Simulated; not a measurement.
# I2Br4Cs2Pd, r2SCAN: a self-consistent calculation at fixed positions

Program: an electronic-structure code (development build), plane waves with its own PAW datasets. The cell is a known structure type with other elements put in, then strained and with its atoms displaced. It was generated, and needn't be a real material.

## Input

Lengths are in Å, energies in eV and positions fractional. Keys for the starting density, mixing and convergence are left out.

```yaml
crystal:
  lattice:
    - [-4.270603, 4.199105, 4.539277]
    - [4.540515, -4.074872, 4.671271]
    - [4.228919, 4.033188, -4.426712]
  atoms:
    - { symbol: I, position: [0.286972, 0.299429, 0.982983] }
    - { symbol: I, position: [0.641375, 0.655645, 0.974933] }
    - { symbol: Br, position: [0.174239, 0.175473, 0.396322] }
    - { symbol: Br, position: [0.159108, 0.770749, 0.971381] }
    - { symbol: Br, position: [0.789132, 0.779037, 0.610561] }
    - { symbol: Br, position: [0.778027, 0.2234, 0.974267] }
    - { symbol: Cs, position: [0.754154, 0.282364, 0.48262] }
    - { symbol: Cs, position: [0.256772, 0.768077, 0.519175] }
    - { symbol: Pd, position: [0.021998, 0.014704, 0.037319] }
kpoints:
  mp_grid: { grid: [3, 3, 3], shift: [0.5, 0.0, 0.0] }
magnetization:
  spin_polarized: false
scf:
  occupations: { method: fermi_dirac }
  lower_state_search: "off"
hamiltonian:
  pseudopotentials: { kind: paw }
  xc: r2scan
basis:
  ecutwfc: 500
```

## Result

- Free energy: -44593.4967 eV per cell, -4954.8330 eV per atom (its zero depends on the PAW datasets)
- Energy extrapolated to zero smearing: -44593.4829 eV per cell
- Valence electrons: 98
- k-points at the start of the run: 14
- Spin: not polarised

Electrons near each atom are the smooth valence density's integral over a sphere (radii in Å: I 1.40, Br 1.40, Cs 1.40, Pd 1.40). The spheres may overlap, only waves up to 11 Å⁻¹ are summed, and the values aren't ionic charges.

| Atom | Electrons |
|---|---|
| I 1 | 14.99 |
| I 2 | 14.98 |
| Br 3 | 6.37 |
| Br 4 | 6.15 |
| Br 5 | 6.08 |
| Br 6 | 6.03 |
| Cs 7 | 6.68 |
| Cs 8 | 6.67 |
| Pd 9 | 17.47 |

Long-wave Fourier components of the smooth valence density, as the integral over the cell of the density times exp(-iG·r), in electrons:

| h k l | d, Å | Re | Im |
|---|---|---|---|
| 0 1 0 | 6.532 | 7.97 | -2.63 |
| 1 0 0 | 6.219 | 11.1 | -3.70 |
| 1 0 -1 | 6.168 | 9.73 | 1.04 |
| 0 1 -1 | 6.050 | 11.2 | 2.12 |
| 1 -1 0 | 6.031 | 33.8 | -1.94 |
| 0 0 1 | 5.965 | 33.8 | 2.36 |
| 1 1 -1 | 4.598 | 6.37 | 1.13 |
| 1 -1 -1 | 4.379 | 34.3 | 2.76 |
| 1 -1 1 | 4.115 | 33.3 | 0.38 |
| 1 1 0 | 3.751 | 9.30 | -9.95 |
| 0 2 -1 | 3.691 | 6.10 | -0.83 |
| 0 1 1 | 3.633 | -3.86 | -7.62 |
| 1 -2 0 | 3.627 | 1.26 | 0.24 |
| 2 0 -1 | 3.623 | 9.08 | -5.10 |

This state isn't known to be the ground state.
